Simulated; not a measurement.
# Ga2S4, r2SCAN with spin-orbit coupling: a self-consistent calculation at fixed positions

Program: an electronic-structure code (development build), plane waves with its own PAW datasets. The cell is a known structure type with other elements put in, then strained and with its atoms displaced. It was generated, and needn't be a real material.

## Input

Lengths are in Å, energies in eV and positions fractional. Keys for the starting density, mixing and convergence are left out.

```yaml
crystal:
  lattice:
    - [0.002668, 0.006817, 5.702719]
    - [4.908433, -2.907119, 2.850188]
    - [4.928901, 2.946307, -2.845579]
  atoms:
    - { symbol: Ga, position: [0.280288, 0.022644, 0.033286] }
    - { symbol: Ga, position: [0.712173, 0.048805, 0.984104] }
    - { symbol: S, position: [0.258511, 0.872865, 0.38955] }
    - { symbol: S, position: [0.770588, 0.13962, 0.663095] }
    - { symbol: S, position: [0.301564, 0.310596, 0.948566] }
    - { symbol: S, position: [0.745175, 0.604819, 0.086484] }
kpoints:
  mp_grid: { grid: [5, 4, 4], shift: [0.5, 0.0, 0.5] }
magnetization:
  noncollinear: true
  spin_orbit: true
scf:
  occupations: { method: fermi_dirac, width: 0.0603 }
hamiltonian:
  pseudopotentials: { kind: paw_fr }
  xc: r2scan
basis:
  ecutwfc: 500
```

## Result

- Free energy: -11196.5543 eV per cell, -1866.0924 eV per atom (its zero depends on the PAW datasets)
- Energy extrapolated to zero smearing: -11196.5056 eV per cell
- Valence electrons: 50
- k-points at the start of the run: 40
- Spin: spinor wavefunctions, with every site's spin moment under 0.01 μB

Electrons near each atom are the smooth valence density's integral over a sphere (radii in Å: Ga 1.40, S 1.32). The spheres may overlap, only waves up to 11 Å⁻¹ are summed, and the values aren't ionic charges.

| Atom | Electrons |
|---|---|
| Ga 1 | 12.60 |
| Ga 2 | 12.34 |
| S 3 | 5.06 |
| S 4 | 5.18 |
| S 5 | 5.81 |
| S 6 | 4.97 |

Long-wave Fourier components of the smooth valence density, as its integral over the cell times exp(-iG·r), in electrons:

| h k l | d, Å | Re | Im |
|---|---|---|---|
| 0 0 1 | 5.052 | 24.1 | -1.10 |
| 0 1 0 | 5.017 | 22.2 | -6.56 |
| 1 1 0 | 4.936 | -2.09 | -0.97 |
| 1 0 -1 | 4.932 | 0.07 | 0.48 |
| 0 1 1 | 4.918 | 20.3 | -6.53 |
| 1 0 0 | 4.092 | -5.46 | 0.01 |
| 1 1 -1 | 4.082 | -2.00 | -0.57 |
| 1 1 1 | 3.155 | -15.5 | 2.91 |
| 1 0 -2 | 3.149 | -8.51 | -1.52 |
| 1 -1 -1 | 3.136 | 8.37 | -1.89 |
| 1 2 0 | 3.134 | 9.70 | 1.63 |
| 0 1 -1 | 2.930 | 8.25 | -5.22 |
| 0 1 2 | 2.871 | 13.6 | -4.13 |
| 0 2 1 | 2.852 | 16.1 | -10.8 |

A later search on this cell and these settings reached a state 61 meV per atom lower, so the state above isn't the ground state.
